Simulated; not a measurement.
# Ta2Se4Pb2, a composed functional: a self-consistent calculation at fixed positions

Program: an electronic-structure code (development build), plane waves with its own PAW datasets. The cell is strained, with displaced atoms. It was generated, and needn't be a real material.

## Input

Lengths are in Å, energies in eV and positions fractional. Keys for the starting density, mixing and convergence are left out.

```yaml
crystal:
  lattice:
    - [5.372703, 3.062976, -0.046655]
    - [-1.78726, 3.05667, -0.068565]
    - [0.029776, -0.198, 9.724763]
  atoms:
    - { symbol: Ta, position: [0.145357, 0.457359, 0.488024] }
    - { symbol: Ta, position: [0.66198, 0.004667, 0.478459] }
    - { symbol: Se, position: [0.000809, 0.014221, 0.31185] }
    - { symbol: Se, position: [0.493454, 0.50156, 0.302902] }
    - { symbol: Se, position: [0.00145, 0.987148, 0.693639] }
    - { symbol: Se, position: [0.501515, 0.466137, 0.693169] }
    - { symbol: Pb, position: [0.996898, 0.035035, 0.004009] }
    - { symbol: Pb, position: [0.489259, 0.506022, 0.00193] }
kpoints:
  mp_grid: { grid: [3, 5, 2], shift: [0.5, 0.0, 0.5] }
magnetization:
  spin_polarized: false
scf:
  occupations: { method: cold, width: 0.2086 }
  lower_state_search: "off"
hamiltonian:
  pseudopotentials: { kind: paw }
  xc: { exchange: { b88: 0.11, slater: 0.89 }, correlation: pbesol }
basis:
  ecutwfc: 420
```

## Result

- Free energy: -63914.9323 eV per cell, -7989.3665 eV per atom (its zero depends on the PAW datasets)
- Energy extrapolated to zero smearing: -63914.9388 eV per cell
- Valence electrons: 118
- k-points at the start of the run: 15
- Spin: not polarised

Electrons near each atom are the smooth valence density's integral over a sphere (radii in Å: Ta 1.40, Se 1.40, Pb 1.40). The spheres may overlap, only waves up to 11 Å⁻¹ are summed, and the values aren't ionic charges.

| Atom | Electrons |
|---|---|
| Ta 1 | 10.94 |
| Ta 2 | 10.90 |
| Se 3 | 15.15 |
| Se 4 | 15.04 |
| Se 5 | 14.88 |
| Se 6 | 14.85 |
| Pb 7 | 11.89 |
| Pb 8 | 11.88 |

Long-wave Fourier components of the smooth valence density, as the integral over the cell of the density times exp(-iG·r), in electrons:

| h k l | d, Å | Re | Im |
|---|---|---|---|
| 0 0 1 | 9.719 | -19.5 | -2.90 |
| 1 0 0 | 6.184 | 0.95 | -0.57 |
| 1 0 -1 | 5.254 | -1.54 | -1.25 |
| 1 0 1 | 5.181 | -1.63 | -0.49 |
| 0 0 2 | 4.859 | -0.91 | 3.38 |
| 1 0 -2 | 3.850 | 2.29 | -0.16 |
| 1 0 2 | 3.792 | 1.17 | 0.79 |
| 0 1 0 | 3.539 | 0.22 | -6.34 |
| 0 1 -1 | 3.367 | -1.36 | 1.65 |
| 0 1 1 | 3.284 | -0.67 | 1.48 |
| 0 0 3 | 3.240 | 42.9 | -5.65 |
| 2 0 0 | 3.092 | 54.6 | -10.7 |
| 1 -1 0 | 3.087 | 52.5 | 12.4 |
| 1 1 0 | 3.056 | 49.9 | 10.6 |

This state isn't known to be the ground state.
